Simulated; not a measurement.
# F6AgSn, a composed functional: a self-consistent calculation at fixed positions

Program: an electronic-structure code (development build), plane waves with its own PAW datasets. The cell is strained, with displaced atoms. It was generated, and needn't be a real material.

## Input

Lengths are in Å, energies in eV and positions fractional. Keys for the starting density, mixing and convergence are left out.

```yaml
crystal:
  lattice:
    - [5.333275, -0.051222, 0.011888]
    - [-2.637193, 4.755375, 0.068021]
    - [0.108778, -2.742974, 4.991914]
  atoms:
    - { symbol: F, position: [0.256564, 0.86564, 0.747323] }
    - { symbol: F, position: [0.748029, 0.143206, 0.255729] }
    - { symbol: F, position: [0.57492, 0.445309, 0.734106] }
    - { symbol: F, position: [0.417578, 0.562832, 0.290791] }
    - { symbol: F, position: [0.851289, 0.109132, 0.725574] }
    - { symbol: F, position: [0.132456, 0.872095, 0.255828] }
    - { symbol: Ag, position: [0.004295, 0.002339, 0.005954] }
    - { symbol: Sn, position: [0.504638, 0.004208, 0.512582] }
kpoints:
  mp_grid: { grid: [4, 4, 4], shift: [0.5, 0.5, 0.0] }
magnetization:
  spin_polarized: false
scf:
  occupations: { method: fermi_dirac }
  lower_state_search: "off"
hamiltonian:
  pseudopotentials: { kind: paw }
  xc: { exchange: { b88: 0.78, pbe: 0.22 }, correlation: pbesol }
basis:
  ecutwfc: 420
```

## Result

- Free energy: -18527.6732 eV per cell, -2315.9591 eV per atom (its zero depends on the PAW datasets)
- Energy extrapolated to zero smearing: -18527.6029 eV per cell
- Valence electrons: 75
- k-points at the start of the run: 32
- Spin: not polarised

Electrons near each atom are the smooth valence density's integral over a sphere (radii in Å: F 0.96, Ag 1.40, Sn 1.40). The spheres may overlap, only waves up to 11 Å⁻¹ are summed, and the values aren't ionic charges.

| Atom | Electrons |
|---|---|
| F 1 | 6.72 |
| F 2 | 6.68 |
| F 3 | 6.68 |
| F 4 | 6.69 |
| F 5 | 6.73 |
| F 6 | 6.68 |
| Ag 7 | 17.83 |
| Sn 8 | 12.69 |

Long-wave Fourier components of the smooth valence density, as its integral over the cell times exp(-iG·r), in electrons:

| h k l | d, Å | Re | Im |
|---|---|---|---|
| 0 0 1 | 5.034 | 1.31 | 0.35 |
| 1 0 0 | 4.516 | 1.56 | 0.04 |
| 1 -1 0 | 4.476 | 2.76 | 0.12 |
| 0 1 -1 | 4.376 | 2.72 | -0.48 |
| 0 1 0 | 4.181 | 30.1 | 0.14 |
| 1 -1 1 | 3.918 | 27.5 | -2.31 |
| 1 0 -1 | 3.826 | 27.8 | 1.38 |
| 1 0 1 | 3.033 | 19.1 | -2.76 |
| 1 -1 -1 | 2.966 | 15.2 | -1.16 |
| 0 1 -2 | 2.815 | 16.5 | 3.54 |
| 1 -2 1 | 2.712 | 1.81 | -0.80 |
| 1 1 -1 | 2.698 | 9.32 | 0.13 |
| 2 -1 0 | 2.666 | 2.29 | -1.18 |
| 0 1 1 | 2.662 | 7.67 | 0.65 |

This state isn't known to be the ground state.
